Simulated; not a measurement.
# LuS2K, a composed functional: a self-consistent calculation at fixed positions

Program: an electronic-structure code (development build), plane waves with its own PAW datasets. The cell is a known structure type with other elements put in, at an estimated volume, with no exact symmetry. It was generated, and needn't be a real material.

## Input

Lengths are in Å, energies in eV and positions fractional. Keys for the starting density, mixing and convergence are left out.

```yaml
crystal:
  lattice:
    - [1.90130517, 3.37386932, 0.00678355]
    - [-2.01321188, 3.43847888, 0.01792816]
    - [0.01604435, -2.24356739, 7.7326554]
  atoms:
    - { symbol: Lu, position: [0.507343, 0.508791, 0.482764] }
    - { symbol: S, position: [0.278708, 0.188204, 0.710007] }
    - { symbol: S, position: [0.800034, 0.766143, 0.314617] }
    - { symbol: K, position: [0.024671, 0.939962, 0.989719] }
kpoints:
  mp_grid: { grid: [5, 5, 3], shift: [0.0, 0.5, 0.5] }
magnetization:
  spin_polarized: false
scf:
  occupations: { method: fermi_dirac }
  lower_state_search: "off"
hamiltonian:
  pseudopotentials: { kind: paw }
  xc: { exchange: rpbe, correlation: lda }
basis:
  ecutwfc: 420
```

## Result

- Free energy: -18242.2894 eV per cell, -4560.5723 eV per atom (its zero depends on the PAW datasets)
- Energy extrapolated to zero smearing: -18242.2894 eV per cell
- Valence electrons: 46
- k-points at the start of the run: 38
- Spin: not polarised

Electrons near each atom are the smooth valence density's integral over a sphere (radii in Å: Lu 1.40, S 1.32, K 1.40). The spheres may overlap, only waves up to 11 Å⁻¹ are summed, and the values aren't ionic charges.

| Atom | Electrons |
|---|---|
| Lu 1 | 22.84 |
| S 2 | 5.41 |
| S 3 | 5.56 |
| K 4 | 7.86 |

Long-wave Fourier components of the smooth valence density, as its integral over the cell times exp(-iG·r), in electrons:

| h k l | d, Å | Re | Im |
|---|---|---|---|
| 0 0 1 | 7.741 | -18.6 | -1.62 |
| 0 0 2 | 3.870 | 18.9 | 5.90 |
| 0 1 0 | 3.409 | -11.5 | 3.35 |
| 1 1 -1 | 3.365 | -12.2 | 4.66 |
| 1 0 0 | 3.311 | -12.2 | -0.12 |
| 0 1 -1 | 3.292 | 16.8 | -2.67 |
| 1 1 0 | 3.273 | 17.3 | 0.00 |
| 1 0 -1 | 3.216 | 17.0 | -2.90 |
| 0 1 1 | 2.971 | 26.2 | 3.35 |
| 1 1 -2 | 2.928 | 26.0 | -4.56 |
| 1 0 1 | 2.897 | 26.2 | -0.96 |
| 1 1 1 | 2.755 | -9.09 | 0.71 |
| 0 1 -2 | 2.754 | -9.40 | 6.12 |
| 1 0 -2 | 2.716 | -8.71 | 2.67 |

This state isn't known to be the ground state.
